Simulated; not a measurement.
# Ba4Ca2Te2O12, PBE: a self-consistent calculation at fixed positions

Program: an electronic-structure code (development build), plane waves with its own PAW datasets. The cell is a slab in vacuum. It was generated, and needn't be a real material.

## Input

Lengths are in Å, energies in eV and positions fractional. Keys for the starting density, mixing and convergence are left out.

```yaml
crystal:
  lattice:
    - [5.853681, 0.0, 0.0]
    - [2.811642, -5.075042, 0.0]
    - [0.0, 0.0, 22.400892]
  atoms:
    - { symbol: Ba, position: [0.451039, 0.470118, 0.135209] }
    - { symbol: Ba, position: [0.76194, 0.802735, 0.348015] }
    - { symbol: Ba, position: [0.789241, 0.798073, 0.028241] }
    - { symbol: Ba, position: [0.107137, 0.134349, 0.241865] }
    - { symbol: Ca, position: [0.120423, 0.129994, 0.082986] }
    - { symbol: Ca, position: [0.435607, 0.467369, 0.292954] }
    - { symbol: Te, position: [0.779773, 0.78505, 0.188511] }
    - { symbol: Te, position: [0.090271, 0.138487, 0.399971] }
    - { symbol: O, position: [0.299902, 0.310991, 0.025695] }
    - { symbol: O, position: [0.615909, 0.645662, 0.235965] }
    - { symbol: O, position: [0.474722, 0.955542, 0.138198] }
    - { symbol: O, position: [0.790577, 0.288246, 0.351964] }
    - { symbol: O, position: [0.934254, 0.95004, 0.138416] }
    - { symbol: O, position: [0.24808, 0.287593, 0.352412] }
    - { symbol: O, position: [0.771299, 0.301176, 0.023068] }
    - { symbol: O, position: [0.088481, 0.635838, 0.237963] }
    - { symbol: O, position: [0.939891, 0.48454, 0.138657] }
    - { symbol: O, position: [0.251738, 0.824224, 0.351938] }
    - { symbol: O, position: [0.30857, 0.768875, 0.023503] }
    - { symbol: O, position: [0.620377, 0.109365, 0.238162] }
kpoints:
  mp_grid: { grid: [4, 4, 1], shift: [0.0, 0.0, 0.0] }
magnetization:
  spin_polarized: false
scf:
  occupations: { method: fermi_dirac }
  lower_state_search: "off"
hamiltonian:
  pseudopotentials: { kind: paw }
  xc: pbe
basis:
  ecutwfc: 420
```

## Result

- Free energy: -48208.2760 eV per cell, -2410.4138 eV per atom (its zero depends on the PAW datasets)
- Energy extrapolated to zero smearing: -48208.0737 eV per cell
- Valence electrons: 164
- k-points at the start of the run: 10
- Spin: not polarised

Electrons near each atom are the smooth valence density's integral over a sphere (radii in Å: Ba 1.40, Ca 1.40, Te 1.40, O 0.95). The spheres may overlap, only waves up to 11 Å⁻¹ are summed, and the values aren't ionic charges.

| Atom | Electrons |
|---|---|
| Ba 1 | 7.39 |
| Ba 2 | 7.36 |
| Ba 3 | 7.33 |
| Ba 4 | 7.39 |
| Ca 5 | 8.95 |
| Ca 6 | 8.92 |
| Te 7 | 15.46 |
| Te 8 | 14.81 |
| O 9 | 5.37 |
| O 10 | 5.81 |
| O 11 | 5.75 |
| O 12 | 5.74 |
| O 13 | 5.72 |
| O 14 | 5.74 |
| O 15 | 5.37 |
| O 16 | 5.76 |
| O 17 | 5.77 |
| O 18 | 5.71 |
| O 19 | 5.36 |
| O 20 | 5.72 |

Long-wave Fourier components of the smooth valence density, as its integral over the cell times exp(-iG·r), in electrons:

| h k l | d, Å | Re | Im |
|---|---|---|---|
| 0 0 1 | 22.401 | 30.2 | -114 |
| 0 0 2 | 11.200 | -22.7 | -12.6 |
| 0 0 3 | 7.467 | 17.6 | -19.0 |
| 0 0 4 | 5.600 | -10.7 | -7.06 |
| 1 0 0 | 5.120 | 12.2 | 0.92 |
| 0 1 0 | 5.075 | 9.53 | -1.63 |
| 1 1 0 | 5.021 | -6.34 | -9.51 |
| 1 0 1 | 4.992 | -0.17 | 2.04 |
| 1 0 -1 | 4.992 | -8.92 | 14.6 |
| 0 1 1 | 4.950 | 1.07 | 5.36 |
| 0 1 -1 | 4.950 | -5.44 | 14.8 |
| 1 1 1 | 4.899 | -8.96 | 14.6 |
| 1 1 -1 | 4.899 | -3.94 | 1.13 |
| 1 0 2 | 4.657 | 20.6 | -7.92 |

This state isn't known to be the ground state.
